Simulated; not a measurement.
# CH2, a composed functional: a self-consistent calculation at fixed positions

Program: an electronic-structure code (development build), plane waves with its own PAW datasets. The system is an isolated atom, molecule or cluster in a periodic box.

## Input

Lengths are in Å, energies in eV and positions fractional. Keys for the starting density, mixing and convergence are left out.

```yaml
crystal:
  lattice:
    - [8.169886, 0.0, 0.0]
    - [0.0, 9.216661, 0.0]
    - [0.0, 0.0, 8.347491]
  atoms:
    - { symbol: C, position: [0.533622821, 0.472211784, 0.475370159], spin: 2.0 }
    - { symbol: H, position: [0.466588777, 0.572608152, 0.435163912] }
    - { symbol: H, position: [0.466377179, 0.427391848, 0.564836088] }
kpoints:
  mp_grid: { grid: [1, 1, 1], shift: [0.0, 0.0, 0.0] }
magnetization:
  spin_polarized: true
scf:
  occupations: { method: gaussian, width: 0.0906 }
hamiltonian:
  pseudopotentials: { kind: paw }
  xc: { exchange: rpw86, correlation: pbe }
basis:
  ecutwfc: 420
```

## Result

- Free energy: -282.5385 eV per cell, -94.1795 eV per atom (its zero depends on the PAW datasets)
- Energy extrapolated to zero smearing: -282.5385 eV per cell
- Valence electrons: 6
- k-points at the start of the run: 1
- Spin: collinear, with every site's spin moment under 0.01 μB

Electrons near each atom are the smooth valence density's integral over a sphere (radii in Å: C 1.06, H 0.66). The spheres may overlap, only waves up to 11 Å⁻¹ are summed, and the values aren't ionic charges.

| Atom | Electrons |
|---|---|
| C 1 | 3.79 |
| H 2 | 0.83 |
| H 3 | 0.98 |

Long-wave Fourier components of the smooth valence density, as its integral over the cell times exp(-iG·r), in electrons:

| h k l | d, Å | Re | Im |
|---|---|---|---|
| 0 1 0 | 9.217 | -5.41 | -0.70 |
| 0 0 1 | 8.348 | -5.39 | -0.64 |
| 1 0 0 | 8.170 | -5.39 | 0.52 |
| 0 1 1 | 6.187 | 5.06 | 1.22 |
| 0 1 -1 | 6.187 | 4.68 | 0.05 |
| 1 1 0 | 6.114 | 5.05 | 0.13 |
| 1 -1 0 | 6.114 | 4.69 | -1.11 |
| 1 0 1 | 5.839 | 5.03 | 0.08 |
| 1 0 -1 | 5.839 | 4.68 | -1.03 |
| 1 1 1 | 4.932 | -4.90 | -0.71 |
| 1 1 -1 | 4.932 | -4.22 | 0.47 |
| 1 -1 1 | 4.932 | -4.21 | 0.58 |
| 1 -1 -1 | 4.932 | -4.26 | 1.44 |
| 0 2 0 | 4.608 | 3.97 | 1.12 |

This state isn't known to be the ground state.
